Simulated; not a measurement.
# Ti2Mn4O8, PBE: a self-consistent calculation at fixed positions

Program: an electronic-structure code (development build), plane waves with its own PAW datasets. The cell is strained, with displaced atoms. It was generated, and needn't be a real material.

## Input

Lengths are in Å, energies in eV and positions fractional. Keys for the starting density, mixing and convergence are left out.

```yaml
crystal:
  lattice:
    - [-0.014437, 4.27663, 4.190266]
    - [4.20969, -0.026778, 4.202606]
    - [4.253245, 4.332525, -0.070333]
  atoms:
    - { symbol: Ti, position: [0.153995, 0.114779, 0.100381] }
    - { symbol: Ti, position: [0.890052, 0.869624, 0.891638] }
    - { symbol: Mn, position: [0.515164, 0.494388, 0.487858] }
    - { symbol: Mn, position: [0.006753, 0.505917, 0.490271] }
    - { symbol: Mn, position: [0.513911, 0.508525, 0.96358] }
    - { symbol: Mn, position: [0.492338, 0.991773, 0.510918] }
    - { symbol: O, position: [0.252144, 0.272289, 0.266825] }
    - { symbol: O, position: [0.266447, 0.747734, 0.725583] }
    - { symbol: O, position: [0.283741, 0.277685, 0.695034] }
    - { symbol: O, position: [0.734405, 0.271637, 0.748674] }
    - { symbol: O, position: [0.727746, 0.250495, 0.251056] }
    - { symbol: O, position: [0.721484, 0.742747, 0.739009] }
    - { symbol: O, position: [0.247971, 0.72791, 0.255437] }
    - { symbol: O, position: [0.74832, 0.742419, 0.279364] }
kpoints:
  mp_grid: { grid: [4, 4, 4], shift: [0.5, 0.0, 0.0] }
magnetization:
  spin_polarized: false
scf:
  occupations: { method: cold, width: 0.0439 }
  lower_state_search: "off"
hamiltonian:
  pseudopotentials: { kind: paw }
  xc: pbe
basis:
  ecutwfc: 420
```

## Result

- Free energy: -25135.6906 eV per cell, -1795.4065 eV per atom (its zero depends on the PAW datasets)
- Energy extrapolated to zero smearing: -25135.6881 eV per cell
- Valence electrons: 132
- k-points at the start of the run: 32
- Spin: not polarised

Electrons near each atom are the smooth valence density's integral over a sphere (radii in Å: Ti 1.40, Mn 1.40, O 0.95). The spheres may overlap, only waves up to 11 Å⁻¹ are summed, and the values aren't ionic charges.

| Atom | Electrons |
|---|---|
| Ti 1 | 11.17 |
| Ti 2 | 11.42 |
| Mn 3 | 14.99 |
| Mn 4 | 15.03 |
| Mn 5 | 15.05 |
| Mn 6 | 15.01 |
| O 7 | 5.67 |
| O 8 | 5.74 |
| O 9 | 5.72 |
| O 10 | 5.70 |
| O 11 | 5.63 |
| O 12 | 5.70 |
| O 13 | 5.70 |
| O 14 | 5.72 |

Long-wave Fourier components of the smooth valence density, as its integral over the cell times exp(-iG·r), in electrons:

| h k l | d, Å | Re | Im |
|---|---|---|---|
| 0 0 1 | 4.987 | -15.7 | 2.11 |
| 0 1 0 | 4.919 | -15.7 | 2.13 |
| 1 0 0 | 4.901 | -16.7 | -0.59 |
| 1 1 1 | 4.878 | 18.1 | 1.91 |
| 1 0 1 | 4.317 | 1.69 | -2.99 |
| 0 1 1 | 4.238 | 2.72 | -0.16 |
| 1 1 0 | 4.231 | -0.07 | -0.51 |
| 0 1 -1 | 3.051 | 15.7 | 0.77 |
| 1 1 2 | 3.034 | -15.5 | 2.90 |
| 1 0 -1 | 3.015 | 15.3 | 4.98 |
| 1 -1 0 | 3.014 | 14.3 | -4.10 |
| 2 1 1 | 2.993 | -14.7 | 3.25 |
| 1 2 1 | 2.974 | -14.9 | 2.37 |
| 1 0 2 | 2.616 | -26.1 | -1.87 |

This state isn't known to be the ground state.
